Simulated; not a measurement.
# Ir4Sb2O8, PBE: a self-consistent calculation at fixed positions

Program: an electronic-structure code (development build), plane waves with its own PAW datasets. The cell is a known structure type with other elements put in, at an estimated volume. It was generated, and needn't be a real material.

## Input

Lengths are in Å, energies in eV and positions fractional. Keys for the starting density, mixing and convergence are left out.

```yaml
crystal:
  lattice:
    - [0.0, 4.322986, 4.322986]
    - [4.322986, 0.0, 4.322986]
    - [4.322986, 4.322986, 0.0]
  atoms:
    - { symbol: Ir, position: [0.5, 0.5, 0.5] }
    - { symbol: Ir, position: [0.0, 0.5, 0.5] }
    - { symbol: Ir, position: [0.5, 0.5, 0.0] }
    - { symbol: Ir, position: [0.5, 0.0, 0.5] }
    - { symbol: Sb, position: [0.125, 0.125, 0.125] }
    - { symbol: Sb, position: [0.875, 0.875, 0.875] }
    - { symbol: O, position: [0.2439, 0.2439, 0.2439] }
    - { symbol: O, position: [0.2317, 0.7561, 0.7561] }
    - { symbol: O, position: [0.2439, 0.2439, 0.7683] }
    - { symbol: O, position: [0.7561, 0.2317, 0.7561] }
    - { symbol: O, position: [0.7683, 0.2439, 0.2439] }
    - { symbol: O, position: [0.7561, 0.7561, 0.7561] }
    - { symbol: O, position: [0.2439, 0.7683, 0.2439] }
    - { symbol: O, position: [0.7561, 0.7561, 0.2317] }
kpoints:
  mp_grid: { grid: [4, 4, 4], shift: [0.0, 0.0, 0.0] }
magnetization:
  spin_polarized: false
scf:
  occupations: { method: fermi_dirac }
  lower_state_search: "off"
hamiltonian:
  pseudopotentials: { kind: paw }
  xc: pbe
basis:
  ecutwfc: 420
```

## Result

- Free energy: -65222.3513 eV per cell, -4658.7394 eV per atom (its zero depends on the PAW datasets)
- Energy extrapolated to zero smearing: -65222.1810 eV per cell
- Valence electrons: 146
- k-points at the start of the run: 8
- Spin: not polarised

Electrons near each atom are the smooth valence density's integral over a sphere (radii in Å: Ir 1.40, Sb 1.40, O 0.95). The spheres may overlap, only waves up to 11 Å⁻¹ are summed, and the values aren't ionic charges.

| Atom | Electrons |
|---|---|
| Ir 1 | 15.88 |
| Ir 2 | 15.88 |
| Ir 3 | 15.88 |
| Ir 4 | 15.88 |
| Sb 5 | 15.14 |
| Sb 6 | 15.14 |
| O 7 | 5.82 |
| O 8 | 5.82 |
| O 9 | 5.82 |
| O 10 | 5.82 |
| O 11 | 5.82 |
| O 12 | 5.82 |
| O 13 | 5.82 |
| O 14 | 5.82 |

Long-wave Fourier components of the smooth valence density, as its integral over the cell times exp(-iG·r), in electrons:

| h k l | d, Å | Re | Im |
|---|---|---|---|
| 0 0 1 | 4.992 | -8.38 | 0.00 |
| 0 1 0 | 4.992 | -8.38 | 0.00 |
| 1 0 0 | 4.992 | -8.38 | 0.00 |
| 1 1 1 | 4.992 | 8.38 | 0.00 |
| 0 1 -1 | 3.057 | 18.0 | 0.00 |
| 1 0 -1 | 3.057 | 18.0 | 0.00 |
| 1 1 2 | 3.057 | -18.0 | 0.00 |
| 1 2 1 | 3.057 | -18.0 | 0.00 |
| 1 -1 0 | 3.057 | 18.0 | 0.00 |
| 2 1 1 | 3.057 | -18.0 | 0.00 |
| 0 1 2 | 2.607 | -28.8 | 0.00 |
| 0 2 1 | 2.607 | -28.8 | 0.00 |
| 1 0 2 | 2.607 | -28.8 | 0.00 |
| 1 2 2 | 2.607 | -28.8 | 0.00 |

This state isn't known to be the ground state.
